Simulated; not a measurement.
# Ca2H2I2, r2SCAN with spin-orbit coupling: a self-consistent calculation at fixed positions

Program: an electronic-structure code (development build), plane waves with its own PAW datasets. The cell is strained, with displaced atoms. It was generated, and needn't be a real material.

## Input

Lengths are in Å, energies in eV and positions fractional. Keys for the starting density, mixing and convergence are left out.

```yaml
crystal:
  lattice:
    - [4.164778, -0.06728, -0.006653]
    - [-0.06728, 4.046706, 0.047452]
    - [-0.014612, 0.104218, 8.772384]
  atoms:
    - { symbol: Ca, position: [0.955965, 0.452675, 0.134624] }
    - { symbol: Ca, position: [0.530226, 0.988148, 0.840141] }
    - { symbol: H, position: [0.018968, 0.028602, 0.022845] }
    - { symbol: H, position: [0.502288, 0.494197, 0.013402] }
    - { symbol: I, position: [0.011198, 0.538644, 0.664572] }
    - { symbol: I, position: [0.529185, 0.010853, 0.295929] }
kpoints:
  mp_grid: { grid: [4, 5, 2], shift: [0.0, 0.0, 0.5] }
magnetization:
  noncollinear: true
  spin_orbit: true
scf:
  occupations: { method: cold, width: 0.0232 }
hamiltonian:
  pseudopotentials: { kind: paw_fr }
  xc: r2scan
basis:
  ecutwfc: 500
```

## Result

- Free energy: -18713.0574 eV per cell, -3118.8429 eV per atom (its zero depends on the PAW datasets)
- Energy extrapolated to zero smearing: -18713.0574 eV per cell
- Valence electrons: 56
- k-points at the start of the run: 20
- Spin: spinor wavefunctions, with every site's spin moment under 0.01 μB

Electrons near each atom are the smooth valence density's integral over a sphere (radii in Å: Ca 1.40, H 0.66, I 1.40). The spheres may overlap, only waves up to 11 Å⁻¹ are summed, and the values aren't ionic charges.

| Atom | Electrons |
|---|---|
| Ca 1 | 8.48 |
| Ca 2 | 8.29 |
| H 3 | 0.67 |
| H 4 | 0.66 |
| I 5 | 15.16 |
| I 6 | 15.20 |

Long-wave Fourier components of the smooth valence density, as its integral over the cell times exp(-iG·r), in electrons:

| h k l | d, Å | Re | Im |
|---|---|---|---|
| 0 0 1 | 8.771 | 0.23 | -1.02 |
| 0 0 2 | 4.385 | -19.2 | -5.42 |
| 1 0 0 | 4.163 | 0.06 | 4.60 |
| 0 1 0 | 4.044 | 0.60 | 0.44 |
| 1 0 -1 | 3.765 | -5.16 | -9.93 |
| 1 0 1 | 3.757 | 1.15 | 13.1 |
| 0 1 1 | 3.706 | -3.31 | -13.8 |
| 0 1 -1 | 3.640 | 6.90 | 8.79 |
| 1 0 -2 | 3.023 | 6.28 | 22.9 |
| 1 0 2 | 3.015 | 4.10 | -26.8 |
| 0 1 2 | 3.009 | -5.05 | 23.7 |
| 1 -1 0 | 2.949 | -28.9 | 1.00 |
| 0 1 -2 | 2.939 | -5.86 | -24.7 |
| 0 0 3 | 2.924 | 8.87 | 3.81 |

This state isn't known to be the ground state.
